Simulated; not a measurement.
# Si2Th2O8, a composed functional: a self-consistent calculation at fixed positions

Program: an electronic-structure code (development build), plane waves with its own PAW datasets. The cell is a known structure type with other elements put in, at an estimated volume. It was generated, and needn't be a real material.

## Input

Lengths are in Å, energies in eV and positions fractional. Keys for the starting density, mixing and convergence are left out.

```yaml
crystal:
  lattice:
    - [-3.55485, 3.55485, 3.215099]
    - [3.55485, -3.55485, 3.215099]
    - [3.55485, 3.55485, -3.215099]
  atoms:
    - { symbol: Si, position: [0.5, 0.5, 0.0] }
    - { symbol: Si, position: [0.25, 0.75, 0.5] }
    - { symbol: Th, position: [0.0, 0.0, 0.0] }
    - { symbol: Th, position: [0.75, 0.25, 0.5] }
    - { symbol: O, position: [0.5017, 0.3214, 0.1803] }
    - { symbol: O, position: [0.0714, 0.3911, 0.3197] }
    - { symbol: O, position: [0.1411, 0.3214, 0.8197] }
    - { symbol: O, position: [0.0714, 0.7517, 0.6803] }
    - { symbol: O, position: [0.2483, 0.9286, 0.3197] }
    - { symbol: O, position: [0.6786, 0.4983, 0.8197] }
    - { symbol: O, position: [0.6089, 0.9286, 0.6803] }
    - { symbol: O, position: [0.6786, 0.8589, 0.1803] }
kpoints:
  mp_grid: { grid: [4, 4, 4], shift: [0.5, 0.5, 0.5] }
magnetization:
  spin_polarized: false
scf:
  occupations: { method: fermi_dirac }
  lower_state_search: "off"
hamiltonian:
  pseudopotentials: { kind: paw }
  xc: { exchange: pbe, correlation: pbe }
basis:
  ecutwfc: 420
```

## Result

- Free energy: -32297.9280 eV per cell, -2691.4940 eV per atom (its zero depends on the PAW datasets)
- Energy extrapolated to zero smearing: -32297.9280 eV per cell
- Valence electrons: 80
- k-points at the start of the run: 11
- Spin: not polarised

Electrons near each atom are the smooth valence density's integral over a sphere (radii in Å: Si 1.40, Th 1.40, O 0.95). The spheres may overlap, only waves up to 11 Å⁻¹ are summed, and the values aren't ionic charges.

| Atom | Electrons |
|---|---|
| Si 1 | 5.78 |
| Si 2 | 5.78 |
| Th 3 | 8.67 |
| Th 4 | 8.67 |
| O 5 | 5.81 |
| O 6 | 5.81 |
| O 7 | 5.81 |
| O 8 | 5.81 |
| O 9 | 5.81 |
| O 10 | 5.81 |
| O 11 | 5.81 |
| O 12 | 5.81 |

Long-wave Fourier components of the smooth valence density, as its integral over the cell times exp(-iG·r), in electrons:

| h k l | d, Å | Re | Im |
|---|---|---|---|
| 0 1 0 | 4.769 | 4.05 | -4.05 |
| 0 1 -1 | 4.769 | 4.05 | 4.05 |
| 1 0 0 | 4.769 | 4.05 | 4.05 |
| 1 0 -1 | 4.769 | 4.05 | -4.05 |
| 1 -1 1 | 3.555 | 20.1 | 0.00 |
| 1 -1 -1 | 3.555 | 20.1 | 0.00 |
| 0 1 1 | 2.850 | -4.82 | -4.82 |
| 0 1 -2 | 2.850 | -4.82 | 4.82 |
| 1 0 1 | 2.850 | -4.82 | 4.82 |
| 1 0 -2 | 2.850 | -4.82 | -4.82 |
| 1 -2 0 | 2.850 | -4.82 | 4.82 |
| 1 -2 1 | 2.850 | -4.82 | -4.82 |
| 2 -1 0 | 2.850 | -4.82 | 4.82 |
| 2 -1 -1 | 2.850 | -4.82 | -4.82 |

This state isn't known to be the ground state.
